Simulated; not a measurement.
# K2BF6, PBE: a self-consistent calculation at fixed positions

Program: an electronic-structure code (development build), plane waves with its own PAW datasets. The cell is a known structure type with other elements put in, then strained and with its atoms displaced. It was generated, and needn't be a real material.

## Input

Lengths are in Å, energies in eV and positions fractional. Keys for the starting density, mixing and convergence are left out.

```yaml
crystal:
  lattice:
    - [-0.015151, 3.992221, 4.04332]
    - [3.868467, -0.015558, 4.043727]
    - [3.898531, 4.022692, -0.045623]
  atoms:
    - { symbol: K, position: [0.209315, 0.23905, 0.284219] }
    - { symbol: K, position: [0.745732, 0.721055, 0.757409] }
    - { symbol: B, position: [0.964716, 0.028886, 0.010634] }
    - { symbol: F, position: [0.78086, 0.206885, 0.217663] }
    - { symbol: F, position: [0.190856, 0.825557, 0.172231] }
    - { symbol: F, position: [0.219989, 0.80221, 0.821188] }
    - { symbol: F, position: [0.813874, 0.235679, 0.795296] }
    - { symbol: F, position: [0.194133, 0.195635, 0.824146] }
    - { symbol: F, position: [0.79076, 0.781757, 0.219503] }
kpoints:
  mp_grid: { grid: [4, 4, 4], shift: [0.0, 0.5, 0.0] }
magnetization:
  spin_polarized: false
scf:
  occupations: { method: fermi_dirac, width: 0.0227 }
  lower_state_search: "off"
hamiltonian:
  pseudopotentials: { kind: paw }
  xc: pbe
basis:
  ecutwfc: 420
```

## Result

- Free energy: -8084.5575 eV per cell, -898.2842 eV per atom (its zero depends on the PAW datasets)
- Energy extrapolated to zero smearing: -8084.5374 eV per cell
- Valence electrons: 63
- k-points at the start of the run: 32
- Spin: not polarised

Electrons near each atom are the smooth valence density's integral over a sphere (radii in Å: K 1.40, B 1.15, F 0.96). The spheres may overlap, only waves up to 11 Å⁻¹ are summed, and the values aren't ionic charges.

| Atom | Electrons |
|---|---|
| K 1 | 7.84 |
| K 2 | 7.86 |
| B 3 | 4.56 |
| F 4 | 6.78 |
| F 5 | 6.71 |
| F 6 | 6.68 |
| F 7 | 6.80 |
| F 8 | 6.72 |
| F 9 | 6.68 |

Long-wave Fourier components of the smooth valence density, as its integral over the cell times exp(-iG·r), in electrons:

| h k l | d, Å | Re | Im |
|---|---|---|---|
| 0 0 1 | 4.646 | 13.5 | -0.56 |
| 1 0 0 | 4.600 | 14.2 | 0.82 |
| 0 1 0 | 4.599 | 11.6 | -1.01 |
| 1 1 1 | 4.577 | 16.4 | -1.47 |
| 1 1 0 | 4.066 | 3.31 | -7.37 |
| 1 0 1 | 4.015 | 4.67 | -3.23 |
| 0 1 1 | 3.891 | 3.72 | -0.76 |
| 0 1 -1 | 2.873 | 4.27 | 3.92 |
| 2 1 1 | 2.841 | 4.54 | 1.82 |
| 1 0 -1 | 2.827 | 2.91 | -1.05 |
| 1 1 2 | 2.799 | 6.59 | 0.44 |
| 1 2 1 | 2.795 | 2.98 | 0.13 |
| 1 -1 0 | 2.789 | 3.31 | -1.35 |
| 1 1 -1 | 2.455 | -0.95 | -2.02 |

This state isn't known to be the ground state.
